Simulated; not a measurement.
# HfPt, r2SCAN: a self-consistent calculation at fixed positions

Program: an electronic-structure code (development build), plane waves with its own PAW datasets. The cell is strained, with displaced atoms. It was generated, and needn't be a real material.

## Input

Lengths are in Å, energies in eV and positions fractional. Keys for the starting density, mixing and convergence are left out.

```yaml
crystal:
  lattice:
    - [3.263035, 0.048708, 0.023617]
    - [0.048708, 3.243052, 0.000683]
    - [0.023617, 0.000683, 3.261203]
  atoms:
    - { symbol: Hf, position: [0.971661, 0.033927, 0.985818] }
    - { symbol: Pt, position: [0.502216, 0.494436, 0.497943] }
kpoints:
  mp_grid: { grid: [6, 6, 6], shift: [0.5, 0.0, 0.5] }
magnetization:
  spin_polarized: false
scf:
  occupations: { method: fermi_dirac, width: 0.018 }
  lower_state_search: "off"
hamiltonian:
  pseudopotentials: { kind: paw }
  xc: r2scan
basis:
  ecutwfc: 500
```

## Result

- Free energy: -28271.7252 eV per cell, -14135.8626 eV per atom (its zero depends on the PAW datasets)
- Energy extrapolated to zero smearing: -28271.7244 eV per cell
- Valence electrons: 44
- k-points at the start of the run: 108
- Spin: not polarised

Electrons near each atom are the smooth valence density's integral over a sphere (radii in Å: Hf 1.40, Pt 1.40). The spheres may overlap, only waves up to 11 Å⁻¹ are summed, and the values aren't ionic charges.

| Atom | Electrons |
|---|---|
| Hf 1 | 24.10 |
| Pt 2 | 17.30 |

Long-wave Fourier components of the smooth valence density, as its integral over the cell times exp(-iG·r), in electrons:

| h k l | d, Å | Re | Im |
|---|---|---|---|
| 1 0 0 | 3.262 | 6.27 | 3.44 |
| 0 0 1 | 3.261 | 6.49 | 1.49 |
| 0 1 0 | 3.242 | 6.15 | -4.31 |
| 1 1 0 | 2.335 | 22.4 | -0.33 |
| 1 0 1 | 2.323 | 21.7 | 3.73 |
| 0 1 1 | 2.299 | 21.9 | -1.35 |
| 0 1 -1 | 2.299 | 21.3 | -4.00 |
| 1 0 -1 | 2.290 | 21.8 | 1.03 |
| 1 -1 0 | 2.266 | 20.6 | 4.88 |
| 1 1 1 | 1.908 | 5.73 | 0.42 |
| 1 1 -1 | 1.889 | 5.63 | -1.45 |
| 1 -1 1 | 1.869 | 4.43 | 5.37 |
| 1 -1 -1 | 1.852 | 5.17 | 3.63 |
| 2 0 0 | 1.631 | 12.7 | 3.04 |

This state isn't known to be the ground state.
